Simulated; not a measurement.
# O2Y2S, a composed functional: a self-consistent calculation at fixed positions

Program: an electronic-structure code (development build), plane waves with its own PAW datasets. The cell is a known structure type with other elements put in, then strained and with its atoms displaced. It was generated, and needn't be a real material.

## Input

Lengths are in Å, energies in eV and positions fractional. Keys for the starting density, mixing and convergence are left out.

```yaml
crystal:
  lattice:
    - [1.84012, 3.187097, -0.021319]
    - [-1.826307, 3.179122, -0.000941]
    - [-0.035172, -0.022182, 6.412685]
  atoms:
    - { symbol: O, position: [0.687484, 0.663322, 0.630366] }
    - { symbol: O, position: [0.302793, 0.35865, 0.369618] }
    - { symbol: "Y", position: [0.668529, 0.671169, 0.285411] }
    - { symbol: "Y", position: [0.3341, 0.333928, 0.729582] }
    - { symbol: S, position: [0.019023, 0.996339, 0.002547] }
kpoints:
  mp_grid: { grid: [4, 4, 2], shift: [0, 0, 0] }
magnetization:
  spin_polarized: false
scf:
  occupations: { method: fermi_dirac }
hamiltonian:
  pseudopotentials: { kind: paw }
  xc:
    exchange: pbe
    correlation: pbe
    exx: [{ coeff: 0.304, omega: 0.552 }, { coeff: 0.071 }]
basis:
  ecutwfc: 420
```

## Result

The hybrid ran on the mesh above. Its free energy and density were then corrected to a 6×6×3 mesh, by adding the change that a PBE run showed between the two meshes.

- Free energy: -9751.2120 eV per cell, -1950.2424 eV per atom (its zero depends on the PAW datasets)
- Valence electrons: 40
- k-points at the start of the run: 20
- Spin: not polarised

Electrons near each atom are the smooth valence density's integral over a sphere (radii in Å: O 0.95, Y 1.40, S 1.32). The spheres may overlap, only waves up to 11 Å⁻¹ are summed, and the values aren't ionic charges.

| Atom | Electrons |
|---|---|
| O 1 | 5.83 |
| O 2 | 5.83 |
| Y 3 | 9.17 |
| Y 4 | 9.09 |
| S 5 | 5.59 |

Long-wave Fourier components of the smooth valence density, as the integral over the cell of the density times exp(-iG·r), in electrons:

| h k l | d, Å | Re | Im |
|---|---|---|---|
| 0 0 1 | 6.412 | -5.81 | 0.06 |
| 0 0 2 | 3.206 | -8.22 | 0.92 |
| 1 1 0 | 3.183 | -8.21 | 0.05 |
| 1 0 0 | 3.183 | -6.06 | -0.42 |
| 0 1 0 | 3.171 | -8.06 | 0.55 |
| 1 0 -1 | 2.866 | 3.17 | -0.32 |
| 1 1 -1 | 2.859 | 9.89 | 0.07 |
| 0 1 1 | 2.849 | 10.1 | -0.44 |
| 1 1 1 | 2.843 | 3.82 | -0.08 |
| 1 0 1 | 2.836 | 7.82 | -0.95 |
| 0 1 -1 | 2.836 | 3.65 | -0.76 |
| 1 0 -2 | 2.274 | 0.30 | 0.14 |
| 1 1 -2 | 2.267 | 8.92 | -0.23 |
| 0 1 2 | 2.261 | 8.61 | -0.57 |

This state isn't known to be the ground state.
